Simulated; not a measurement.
# Zn2C2Ho6, a composed functional: a self-consistent calculation at fixed positions

Program: an electronic-structure code (development build), plane waves with its own PAW datasets. The cell is a known structure type with other elements put in, at an estimated volume. It was generated, and needn't be a real material.

## Input

Lengths are in Å, energies in eV and positions fractional. Keys for the starting density, mixing and convergence are left out.

```yaml
crystal:
  lattice:
    - [2.417395, -5.506996, 0.0]
    - [2.417395, -2.222907, -5.038409]
    - [5.063942, 2.222907, 5.038409]
  atoms:
    - { symbol: Zn, position: [0.0, 0.0, 0.0] }
    - { symbol: Zn, position: [0.5, 0.0, 0.5] }
    - { symbol: C, position: [0.75, 0.5, 0.75] }
    - { symbol: C, position: [0.25, 0.5, 0.25] }
    - { symbol: Ho, position: [0.25, 0.5, 0.75] }
    - { symbol: Ho, position: [0.25, 0.0, 0.75] }
    - { symbol: Ho, position: [0.75, 0.0, 0.75] }
    - { symbol: Ho, position: [0.75, 0.5, 0.25] }
    - { symbol: Ho, position: [0.75, 0.0, 0.25] }
    - { symbol: Ho, position: [0.25, 0.0, 0.25] }
kpoints:
  mp_grid: { grid: [4, 4, 3], shift: [0.0, 0.5, 0.0] }
magnetization:
  spin_polarized: false
scf:
  occupations: { method: cold, width: 0.208 }
  lower_state_search: standard
hamiltonian:
  pseudopotentials: { kind: paw }
  xc: { exchange: r2scan, correlation: pbesol }
basis:
  ecutwfc: 500
```

## Result

- Free energy: -75185.3635 eV per cell, -7518.5364 eV per atom (its zero depends on the PAW datasets)
- Energy extrapolated to zero smearing: -75185.2248 eV per cell
- Valence electrons: 158
- k-points at the start of the run: 16
- Spin: not polarised

Electrons near each atom are the smooth valence density's integral over a sphere (radii in Å: Zn 1.40, C 1.06, Ho 1.40). The spheres may overlap, only waves up to 11 Å⁻¹ are summed, and the values aren't ionic charges.

| Atom | Electrons |
|---|---|
| Zn 1 | 12.55 |
| Zn 2 | 12.55 |
| C 3 | 3.19 |
| C 4 | 3.19 |
| Ho 5 | 19.27 |
| Ho 6 | 19.27 |
| Ho 7 | 19.27 |
| Ho 8 | 19.27 |
| Ho 9 | 19.27 |
| Ho 10 | 19.27 |

Long-wave Fourier components of the smooth valence density, as its integral over the cell times exp(-iG·r), in electrons:

| h k l | d, Å | Re | Im |
|---|---|---|---|
| 0 1 0 | 4.614 | 47.8 | 0.00 |
| 1 0 1 | 4.614 | 47.8 | 0.00 |
| 1 1 -1 | 4.614 | 47.8 | 0.00 |
| 0 1 -2 | 3.596 | -5.66 | 0.00 |
| 1 0 -1 | 3.596 | -5.66 | 0.00 |
| 1 1 1 | 3.596 | -5.66 | 0.00 |
| 0 0 2 | 3.313 | -74.4 | 0.00 |
| 1 2 -1 | 3.007 | -5.12 | 0.00 |
| 1 -1 1 | 3.007 | -5.12 | 0.00 |
| 2 1 0 | 3.007 | -5.12 | 0.00 |
| 2 0 0 | 2.519 | -59.5 | 0.00 |
| 0 2 -2 | 2.519 | -59.5 | 0.00 |
| 2 2 0 | 2.519 | -59.5 | 0.00 |
| 0 2 0 | 2.307 | 82.4 | 0.00 |

This state isn't known to be the ground state.
